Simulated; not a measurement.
# NiTbSi2Ti3Cu, PBE: a self-consistent calculation at fixed positions

Program: an electronic-structure code (development build), plane waves with its own PAW datasets. The cell is a stack of two films. It was generated, and needn't be a real material.

## Input

Lengths are in Å, energies in eV and positions fractional. Keys for the starting density, mixing and convergence are left out.

```yaml
crystal:
  lattice:
    - [4.217618, -0.00671, 0.025642]
    - [-0.006512, 4.126645, 0.030131]
    - [0.048553, 0.058786, 7.989701]
  atoms:
    - { symbol: Ni, position: [0.888273, 0.664791, 0.153465] }
    - { symbol: Tb, position: [0.392963, 0.159586, 0.346454] }
    - { symbol: Si, position: [0.8869, 0.667442, 0.419514] }
    - { symbol: Si, position: [0.386082, 0.66168, 0.075073] }
    - { symbol: Ti, position: [0.830187, 0.039301, 0.623121] }
    - { symbol: Cu, position: [0.334392, 0.53525, 0.619182] }
    - { symbol: Ti, position: [0.344114, 0.048571, 0.860021] }
    - { symbol: Ti, position: [0.830685, 0.549266, 0.863378] }
kpoints:
  mp_grid: { grid: [4, 4, 3], shift: [0.5, 0.5, 0.0] }
magnetization:
  spin_polarized: false
scf:
  occupations: { method: fermi_dirac }
  lower_state_search: "off"
hamiltonian:
  pseudopotentials: { kind: paw }
  xc: pbe
basis:
  ecutwfc: 420
```

## Result

- Free energy: -31175.0567 eV per cell, -3896.8821 eV per atom (its zero depends on the PAW datasets)
- Energy extrapolated to zero smearing: -31174.5534 eV per cell
- Valence electrons: 100
- k-points at the start of the run: 24
- Spin: not polarised

Electrons near each atom are the smooth valence density's integral over a sphere (radii in Å: Ni 1.38, Tb 1.40, Si 1.40, Ti 1.40, Cu 1.40). The spheres may overlap, only waves up to 11 Å⁻¹ are summed, and the values aren't ionic charges.

| Atom | Electrons |
|---|---|
| Ni 1 | 18.12 |
| Tb 2 | 16.94 |
| Si 3 | 3.75 |
| Si 4 | 3.83 |
| Ti 5 | 11.06 |
| Cu 6 | 18.64 |
| Ti 7 | 10.91 |
| Ti 8 | 10.92 |

Long-wave Fourier components of the smooth valence density, as its integral over the cell times exp(-iG·r), in electrons:

| h k l | d, Å | Re | Im |
|---|---|---|---|
| 0 0 1 | 7.989 | -7.04 | 5.31 |
| 1 0 0 | 4.217 | -3.99 | -4.71 |
| 0 1 0 | 4.126 | -9.43 | 6.36 |
| 0 0 2 | 3.994 | -9.58 | -8.70 |
| 1 0 1 | 3.748 | 17.7 | 9.37 |
| 1 0 -1 | 3.711 | 7.67 | 17.2 |
| 0 1 1 | 3.688 | -1.50 | 9.31 |
| 0 1 -1 | 3.644 | -4.81 | 16.1 |
| 1 -1 0 | 2.954 | 6.32 | -17.8 |
| 1 1 0 | 2.945 | -19.5 | 14.6 |
| 1 0 2 | 2.918 | 6.40 | -14.5 |
| 0 1 2 | 2.891 | 19.5 | 19.8 |
| 1 0 -2 | 2.883 | -7.79 | 12.1 |
| 0 1 -2 | 2.849 | -22.0 | -18.4 |

This state isn't known to be the ground state.
